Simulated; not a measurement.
# B3Pt9Li3, PBE: a self-consistent calculation at fixed positions

Program: an electronic-structure code (development build), plane waves with its own PAW datasets. The cell is disordered. It was generated, and needn't be a real material.

## Input

Lengths are in Å, energies in eV and positions fractional. Keys for the starting density, mixing and convergence are left out.

```yaml
crystal:
  lattice:
    - [6.270873, -0.034732, -0.110133]
    - [0.701891, 7.708302, -0.083484]
    - [-0.245576, -0.024381, 4.800293]
  atoms:
    - { symbol: B, position: [0.622892, 0.231991, 0.542193] }
    - { symbol: B, position: [0.929685, 0.223362, 0.685043] }
    - { symbol: B, position: [0.141878, 0.379501, 0.148527] }
    - { symbol: Pt, position: [0.585852, 0.678902, 0.558221] }
    - { symbol: Pt, position: [0.767573, 0.225219, 0.110146] }
    - { symbol: Pt, position: [0.117691, 0.809979, 0.688577] }
    - { symbol: Pt, position: [0.338551, 0.443434, 0.713988] }
    - { symbol: Pt, position: [0.512862, 0.963047, 0.258903] }
    - { symbol: Pt, position: [0.273144, 0.125589, 0.858214] }
    - { symbol: Li, position: [0.945356, 0.490428, 0.502549] }
    - { symbol: Li, position: [0.675728, 0.975791, 0.770003] }
    - { symbol: Li, position: [0.127572, 0.095194, 0.345807] }
    - { symbol: Pt, position: [0.910328, 0.835237, 0.187539] }
    - { symbol: Pt, position: [0.281395, 0.648626, 0.155614] }
    - { symbol: Pt, position: [0.690443, 0.563209, 0.062716] }
kpoints:
  mp_grid: { grid: [3, 3, 4], shift: [0.5, 0.0, 0.0] }
magnetization:
  spin_polarized: false
scf:
  occupations: { method: fermi_dirac }
  lower_state_search: "off"
hamiltonian:
  pseudopotentials: { kind: paw }
  xc: pbe
basis:
  ecutwfc: 420
```

## Result

- Free energy: -113784.4219 eV per cell, -7585.6281 eV per atom (its zero depends on the PAW datasets)
- Energy extrapolated to zero smearing: -113784.2287 eV per cell
- Valence electrons: 180
- k-points at the start of the run: 19
- Spin: not polarised

Electrons near each atom are the smooth valence density's integral over a sphere (radii in Å: B 1.15, Pt 1.40, Li 1.40). The spheres may overlap, only waves up to 11 Å⁻¹ are summed, and the values aren't ionic charges.

| Atom | Electrons |
|---|---|
| B 1 | 2.36 |
| B 2 | 2.42 |
| B 3 | 2.24 |
| Pt 4 | 17.00 |
| Pt 5 | 16.88 |
| Pt 6 | 16.80 |
| Pt 7 | 16.88 |
| Pt 8 | 16.95 |
| Pt 9 | 16.92 |
| Li 10 | 3.06 |
| Li 11 | 3.21 |
| Li 12 | 3.22 |
| Pt 13 | 16.95 |
| Pt 14 | 16.99 |
| Pt 15 | 16.98 |

Long-wave Fourier components of the smooth valence density, as its integral over the cell times exp(-iG·r), in electrons:

| h k l | d, Å | Re | Im |
|---|---|---|---|
| 0 1 0 | 7.712 | -1.82 | 25.9 |
| 1 0 0 | 6.235 | -17.0 | -4.80 |
| 1 1 0 | 5.061 | 13.1 | 1.12 |
| 0 0 1 | 4.795 | 19.3 | -9.51 |
| 1 -1 0 | 4.660 | 9.91 | -2.42 |
| 0 1 -1 | 4.099 | -11.9 | -3.82 |
| 0 1 1 | 4.045 | 12.3 | -23.2 |
| 1 0 -1 | 3.930 | -25.8 | 5.56 |
| 0 2 0 | 3.856 | -7.91 | -14.6 |
| 1 0 1 | 3.683 | 35.8 | 6.70 |
| 1 1 -1 | 3.598 | 4.91 | -0.44 |
| 1 -1 -1 | 3.413 | -15.2 | -34.2 |
| 1 2 0 | 3.410 | -23.7 | 11.8 |
| 1 1 1 | 3.374 | 5.84 | 1.36 |

This state isn't known to be the ground state.
